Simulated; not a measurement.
# Sm2RuO4, a composed functional: a self-consistent calculation at fixed positions

Program: an electronic-structure code (development build), plane waves with its own PAW datasets. The cell is a known structure type with other elements put in, at an estimated volume. It was generated, and needn't be a real material.

## Input

Lengths are in Å, energies in eV and positions fractional. Keys for the starting density, mixing and convergence are left out.

```yaml
crystal:
  lattice:
    - [0.0, 3.84860134, 0.0]
    - [3.84860134, 0.0, 0.0]
    - [1.92430067, 1.92430067, -6.31425132]
  atoms:
    - { symbol: Sm, position: [0.3538, 0.3538, 0.2924] }
    - { symbol: Sm, position: [0.6462, 0.6462, 0.7076] }
    - { symbol: Ru, position: [0.0, 0.0, 0.0] }
    - { symbol: O, position: [0.5, 0.0, 0.0] }
    - { symbol: O, position: [0.0, 0.5, 0.0] }
    - { symbol: O, position: [0.163, 0.163, 0.674] }
    - { symbol: O, position: [0.837, 0.837, 0.326] }
kpoints:
  mp_grid: { grid: [5, 5, 3], shift: [0.0, 0.0, 0.0] }
magnetization:
  spin_polarized: false
scf:
  occupations: { method: fermi_dirac, width: 0.0101 }
  lower_state_search: "off"
hamiltonian:
  pseudopotentials: { kind: paw }
  xc:
    exchange: { pbe: { weight: 1.0, kappa: 1.206, mu: 0.2408 } }
    correlation: pbe
basis:
  ecutwfc: 420
```

## Result

- Free energy: -24729.8264 eV per cell, -3532.8323 eV per atom (its zero depends on the PAW datasets)
- Energy extrapolated to zero smearing: -24729.8166 eV per cell
- Valence electrons: 72
- k-points at the start of the run: 24
- Spin: not polarised

Electrons near each atom are the smooth valence density's integral over a sphere (radii in Å: Sm 1.40, Ru 1.40, O 0.95). The spheres may overlap, only waves up to 11 Å⁻¹ are summed, and the values aren't ionic charges.

| Atom | Electrons |
|---|---|
| Sm 1 | 13.68 |
| Sm 2 | 13.68 |
| Ru 3 | 16.14 |
| O 4 | 5.81 |
| O 5 | 5.81 |
| O 6 | 5.64 |
| O 7 | 5.64 |

Long-wave Fourier components of the smooth valence density, as its integral over the cell times exp(-iG·r), in electrons:

| h k l | d, Å | Re | Im |
|---|---|---|---|
| 0 0 1 | 6.314 | 13.0 | 0.00 |
| 0 1 0 | 3.681 | 3.81 | 0.00 |
| 0 1 1 | 3.681 | 3.81 | 0.00 |
| 1 0 0 | 3.681 | 3.81 | 0.00 |
| 1 0 1 | 3.681 | 3.81 | 0.00 |
| 0 0 2 | 3.157 | -1.88 | 0.00 |
| 0 1 2 | 2.840 | 15.7 | 0.00 |
| 0 1 -1 | 2.840 | 15.7 | 0.00 |
| 1 0 2 | 2.840 | 15.7 | 0.00 |
| 1 0 -1 | 2.840 | 15.7 | 0.00 |
| 1 1 1 | 2.721 | 24.6 | 0.00 |
| 1 -1 0 | 2.721 | 24.6 | 0.00 |
| 1 1 0 | 2.499 | -7.27 | 0.00 |
| 1 1 2 | 2.499 | -7.27 | 0.00 |

A later search on this cell and these settings reached a state 13 meV per atom lower, so the state above isn't the ground state.
